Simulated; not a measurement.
# Bi2P2O8, PBE: a self-consistent calculation at fixed positions

Program: an electronic-structure code (development build), plane waves with its own PAW datasets. The cell matches entry 1007149 of the Crystallography Open Database, at 1.000 times its volume per atom.

## Input

Lengths are in Å, energies in eV and positions fractional. Keys for the starting density, mixing and convergence are left out.

```yaml
crystal:
  lattice:
    - [4.87176, 0.0, 0.0]
    - [0.0, 7.074103, 0.0]
    - [-0.51192, 0.0, 4.68183]
  atoms:
    - { symbol: Bi, position: [0.14343, 0.25, 0.1675] }
    - { symbol: Bi, position: [0.85657, 0.75, 0.8325] }
    - { symbol: P, position: [0.3736, 0.75, 0.3042] }
    - { symbol: P, position: [0.6264, 0.25, 0.6958] }
    - { symbol: O, position: [0.678, 0.75, 0.23] }
    - { symbol: O, position: [0.322, 0.25, 0.77] }
    - { symbol: O, position: [0.599, 0.25, 0.368] }
    - { symbol: O, position: [0.401, 0.75, 0.632] }
    - { symbol: O, position: [0.208, 0.579, 0.174] }
    - { symbol: O, position: [0.792, 0.079, 0.826] }
    - { symbol: O, position: [0.792, 0.421, 0.826] }
    - { symbol: O, position: [0.208, 0.921, 0.174] }
kpoints:
  mp_grid: { grid: [4, 3, 4], shift: [0.5, 0.0, 0.5] }
magnetization:
  spin_polarized: false
scf:
  occupations: { method: fermi_dirac }
  lower_state_search: "off"
hamiltonian:
  pseudopotentials: { kind: paw }
  xc: pbe
basis:
  ecutwfc: 420
```

## Result

- Free energy: -30847.1092 eV per cell, -2570.5924 eV per atom (its zero depends on the PAW datasets)
- Energy extrapolated to zero smearing: -30847.1092 eV per cell
- Valence electrons: 88
- k-points at the start of the run: 16
- Spin: not polarised

Electrons near each atom are the smooth valence density's integral over a sphere (radii in Å: Bi 1.40, P 1.39, O 0.95). The spheres may overlap, only waves up to 11 Å⁻¹ are summed, and the values aren't ionic charges.

| Atom | Electrons |
|---|---|
| Bi 1 | 12.59 |
| Bi 2 | 12.59 |
| P 3 | 9.66 |
| P 4 | 9.66 |
| O 5 | 5.90 |
| O 6 | 5.90 |
| O 7 | 5.89 |
| O 8 | 5.89 |
| O 9 | 5.90 |
| O 10 | 5.90 |
| O 11 | 5.90 |
| O 12 | 5.90 |

Long-wave Fourier components of the smooth valence density, as its integral over the cell times exp(-iG·r), in electrons:

| h k l | d, Å | Re | Im |
|---|---|---|---|
| 1 0 0 | 4.843 | 1.58 | 0.00 |
| 0 0 1 | 4.682 | 12.8 | 0.00 |
| 1 1 0 | 3.996 | -5.70 | 0.00 |
| 1 -1 0 | 3.996 | 5.70 | 0.00 |
| 0 1 1 | 3.904 | -1.20 | 0.00 |
| 0 1 -1 | 3.904 | 1.20 | 0.00 |
| 1 0 -1 | 3.565 | 32.9 | 0.00 |
| 0 2 0 | 3.537 | -31.1 | 0.00 |
| 1 0 1 | 3.197 | -4.47 | 0.00 |
| 1 1 -1 | 3.184 | -0.33 | 0.00 |
| 1 -1 -1 | 3.184 | 0.33 | 0.00 |
| 1 1 1 | 2.913 | -13.9 | 0.00 |
| 1 -1 1 | 2.913 | 13.9 | 0.00 |
| 1 2 0 | 2.856 | 5.96 | 0.00 |

This state isn't known to be the ground state.
